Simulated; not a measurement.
# Ta2I4O2, a composed functional: a self-consistent calculation at fixed positions

Program: an electronic-structure code (development build), plane waves with its own PAW datasets. The cell is a slab in vacuum. It was generated, and needn't be a real material.

## Input

Lengths are in Å, energies in eV and positions fractional. Keys for the starting density, mixing and convergence are left out.

```yaml
crystal:
  lattice:
    - [8.464371, 0.0, 0.0]
    - [0.712229, -7.985858, 0.0]
    - [0.0, 0.0, 19.14731988]
  atoms:
    - { symbol: Ta, position: [0.776003, 0.973162, 0.46214896] }
    - { symbol: Ta, position: [0.442646, 0.897289, 0.53485808] }
    - { symbol: I, position: [0.989538, 0.243773, 0.44392636] }
    - { symbol: I, position: [0.240975, 0.638572, 0.55607364] }
    - { symbol: I, position: [0.571893, 0.218763, 0.54341212] }
    - { symbol: I, position: [0.645239, 0.639966, 0.45698049] }
    - { symbol: O, position: [0.872083, 0.875245, 0.55065617] }
    - { symbol: O, position: [0.344081, 0.962639, 0.4528561] }
kpoints:
  mp_grid: { grid: [2, 3, 1], shift: [0.5, 0.0, 0.0] }
magnetization:
  spin_polarized: false
scf:
  occupations: { method: fermi_dirac }
  lower_state_search: "off"
hamiltonian:
  pseudopotentials: { kind: paw }
  xc: { exchange: b88, correlation: pbe }
efield:
  axis: 3
  dipole_correction: true
basis:
  ecutwfc: 420
```

## Result

- Free energy: -51212.2264 eV per cell, -6401.5283 eV per atom (its zero depends on the PAW datasets)
- Energy extrapolated to zero smearing: -51212.2162 eV per cell
- Valence electrons: 106
- k-points at the start of the run: 3
- Spin: not polarised

Electrons near each atom are the smooth valence density's integral over a sphere (radii in Å: Ta 1.40, I 1.40, O 0.95). The spheres may overlap, only waves up to 11 Å⁻¹ are summed, and the values aren't ionic charges.

| Atom | Electrons |
|---|---|
| Ta 1 | 10.89 |
| Ta 2 | 11.24 |
| I 3 | 15.05 |
| I 4 | 15.08 |
| I 5 | 15.06 |
| I 6 | 15.04 |
| O 7 | 5.42 |
| O 8 | 5.55 |

Long-wave Fourier components of the smooth valence density, as the integral over the cell of the density times exp(-iG·r), in electrons:

| h k l | d, Å | Re | Im |
|---|---|---|---|
| 0 0 1 | 19.147 | -99.9 | -0.06 |
| 0 0 2 | 9.574 | 82.9 | 0.11 |
| 1 0 0 | 8.431 | -15.1 | 11.1 |
| 0 1 0 | 7.986 | 13.7 | 7.30 |
| 1 0 1 | 7.716 | 22.6 | -17.6 |
| 1 0 -1 | 7.716 | 7.12 | -4.32 |
| 0 1 1 | 7.370 | -17.5 | -8.32 |
| 0 1 -1 | 7.370 | -9.24 | -5.86 |
| 0 0 3 | 6.382 | -58.8 | -0.16 |
| 1 0 2 | 6.327 | -28.2 | 22.4 |
| 1 0 -2 | 6.327 | -0.23 | -1.60 |
| 0 1 2 | 6.132 | 19.6 | 8.56 |
| 0 1 -2 | 6.132 | 5.29 | 4.36 |
| 1 1 0 | 6.073 | 5.19 | -2.78 |

This state isn't known to be the ground state.
